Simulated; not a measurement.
# BaNiLa2O5, PBE +U: a self-consistent calculation at fixed positions

Program: an electronic-structure code (development build), plane waves with its own PAW datasets. The cell is a known structure type with other elements put in, then strained and with its atoms displaced. It was generated, and needn't be a real material.

## Input

Lengths are in Å, energies in eV and positions fractional. Keys for the starting density, mixing and convergence are left out.

```yaml
crystal:
  lattice:
    - [-0.001666, 6.004258, 0.097688]
    - [3.840128, -0.001071, -0.015075]
    - [1.94223, 2.905748, -6.004092]
  atoms:
    - { symbol: Ba, position: [0.018166, 0.036635, 0.994659] }
    - { symbol: Ni, position: [0.493567, 0.498171, 0.987873] }
    - { symbol: La, position: [0.694041, 0.201068, 0.59746] }
    - { symbol: La, position: [0.292685, 0.819083, 0.403536] }
    - { symbol: O, position: [0.116839, 0.372532, 0.295232] }
    - { symbol: O, position: [0.587897, 0.337536, 0.292842] }
    - { symbol: O, position: [0.887871, 0.627866, 0.708951] }
    - { symbol: O, position: [0.399329, 0.624156, 0.718493] }
    - { symbol: O, position: [0.5132, 0.993493, 0.005778] }
kpoints:
  mp_grid: { grid: [4, 5, 3], shift: [0.0, 0.5, 0.0] }
magnetization:
  spin_polarized: true
scf:
  occupations: { method: methfessel_paxton, width: 0.0338 }
hamiltonian:
  pseudopotentials: { kind: paw }
  xc: pbe
  hubbard:
    projectors: all-electron-ortho-atomic
    sites: [{ species: Ni, l: d, u_eff: 2.12 }]
basis:
  ecutwfc: 420
```

## Result

- Free energy: -27136.8552 eV per cell, -3015.2061 eV per atom (its zero depends on the PAW datasets)
- Energy extrapolated to zero smearing: -27136.8552 eV per cell
- Valence electrons: 80
- k-points at the start of the run: 31
- Spin: collinear
- Total spin moment of the cell: about 2.0 μB

Electrons near each atom are the smooth valence density's integral over a sphere (radii in Å: Ba 1.40, Ni 1.38, La 1.40, O 0.95). The spheres may overlap, only waves up to 11 Å⁻¹ are summed, and the values aren't ionic charges. The spin moments are the program's own, from other spheres that don't overlap.

| Atom | Electrons | Spin moment, μB |
|---|---|---|
| Ba 1 | 7.35 | 0.00 |
| Ni 2 | 17.73 | 1.52 |
| La 3 | 8.34 | 0.01 |
| La 4 | 8.37 | 0.01 |
| O 5 | 5.63 | 0.07 |
| O 6 | 5.63 | 0.07 |
| O 7 | 5.62 | 0.08 |
| O 8 | 5.66 | 0.07 |
| O 9 | 5.74 | 0.08 |

Eigenvalues of the Hubbard occupation matrices (spin up; spin down):

- Ni 2 3d: 0.98 0.98 0.99 1.00 1.00; 0.20 0.24 0.98 0.99 0.99

Long-wave Fourier components of the smooth valence density, as its integral over the cell times exp(-iG·r), in electrons:

| h k l | d, Å | Re | Im |
|---|---|---|---|
| 0 0 1 | 6.043 | 10.3 | 1.45 |
| 1 0 0 | 5.446 | -20.6 | -1.65 |
| 1 0 1 | 5.308 | -20.6 | -1.59 |
| 0 1 1 | 3.668 | -13.7 | -2.81 |
| 0 1 0 | 3.652 | -14.4 | -2.04 |
| 1 0 -1 | 3.396 | -6.20 | 0.19 |
| 1 0 2 | 3.296 | -5.21 | -1.95 |
| 1 -1 0 | 3.235 | 4.02 | 0.43 |
| 1 1 1 | 3.234 | 5.93 | 1.21 |
| 0 0 2 | 3.022 | 8.23 | 2.75 |
| 2 0 1 | 3.001 | 11.1 | 1.19 |
| 1 -1 -1 | 2.881 | 18.5 | 0.35 |
| 1 1 0 | 2.864 | 17.1 | 1.19 |
| 1 1 2 | 2.839 | 17.1 | 1.06 |

This state isn't known to be the ground state.
